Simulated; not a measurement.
# Pt4Gd4, r2SCAN +U: a self-consistent calculation at fixed positions

Program: an electronic-structure code (development build), plane waves with its own PAW datasets. The cell is a slab in vacuum. It was generated, and needn't be a real material.

## Input

Lengths are in Å, energies in eV and positions fractional. Keys for the starting density, mixing and convergence are left out.

```yaml
crystal:
  lattice:
    - [7.168846, 0.0, 0.0]
    - [-0.282816, 4.325275, 0.0]
    - [0.0, 0.0, 16.865547]
  atoms:
    - { symbol: Pt, position: [0.011408, 0.291642, 0.052067] }
    - { symbol: Pt, position: [0.461561, 0.775245, 0.221027] }
    - { symbol: Pt, position: [0.546366, 0.269946, 0.112428] }
    - { symbol: Pt, position: [0.969167, 0.795518, 0.285807] }
    - { symbol: Gd, position: [0.178473, 0.275602, 0.221802], spin: 7.0 }
    - { symbol: Gd, position: [0.328323, 0.767389, 0.033893], spin: 7.0 }
    - { symbol: Gd, position: [0.6877, 0.256509, 0.282496], spin: 7.0 }
    - { symbol: Gd, position: [0.815297, 0.783898, 0.110646], spin: 7.0 }
kpoints:
  mp_grid: { grid: [3, 4, 1], shift: [0.0, 0.5, 0.0] }
magnetization:
  spin_polarized: true
scf:
  occupations: { method: fermi_dirac, width: 0.0706 }
hamiltonian:
  pseudopotentials: { kind: paw }
  xc: r2scan
  hubbard:
    projectors: all-electron-ortho-atomic
    sites: [{ species: Gd, l: f, u_eff: 7.14 }]
basis:
  ecutwfc: 500
```

## Result

- Free energy: -87536.1979 eV per cell, -10942.0247 eV per atom (its zero depends on the PAW datasets)
- Energy extrapolated to zero smearing: -87536.1481 eV per cell
- Valence electrons: 144
- k-points at the start of the run: 6
- Spin: collinear
- Total spin moment of the cell: about 29.7 μB

Electrons near each atom are the smooth valence density's integral over a sphere (radii in Å: Pt 1.40, Gd 1.40). The spheres may overlap, only waves up to 11 Å⁻¹ are summed, and the values aren't ionic charges. The spin moments are the program's own, from other spheres that don't overlap.

| Atom | Electrons | Spin moment, μB |
|---|---|---|
| Pt 1 | 17.00 | -0.09 |
| Pt 2 | 17.04 | -0.10 |
| Pt 3 | 17.04 | -0.10 |
| Pt 4 | 17.02 | -0.08 |
| Gd 5 | 15.68 | 7.09 |
| Gd 6 | 15.55 | 7.19 |
| Gd 7 | 15.66 | 7.13 |
| Gd 8 | 15.74 | 7.09 |

Long-wave Fourier components of the smooth valence density, as the integral over the cell of the density times exp(-iG·r), in electrons:

| h k l | d, Å | Re | Im |
|---|---|---|---|
| 0 0 1 | 16.866 | 59.8 | -101 |
| 0 0 2 | 8.433 | -27.6 | -47.9 |
| 1 0 0 | 7.154 | 0.68 | 3.78 |
| 1 0 1 | 6.586 | 5.42 | -4.94 |
| 1 0 -1 | 6.586 | -11.2 | -8.17 |
| 0 0 3 | 5.622 | 7.69 | 2.35 |
| 1 0 2 | 5.455 | 3.26 | 1.15 |
| 1 0 -2 | 5.455 | 5.20 | -18.7 |
| 1 0 3 | 4.420 | 24.2 | -2.61 |
| 1 0 -3 | 4.420 | 10.1 | -0.45 |
| 0 1 0 | 4.325 | 2.36 | -0.41 |
| 0 0 4 | 4.216 | 24.8 | -35.1 |
| 0 1 1 | 4.190 | -3.12 | -4.47 |
| 0 1 -1 | 4.190 | -0.94 | 1.99 |

This state isn't known to be the ground state.
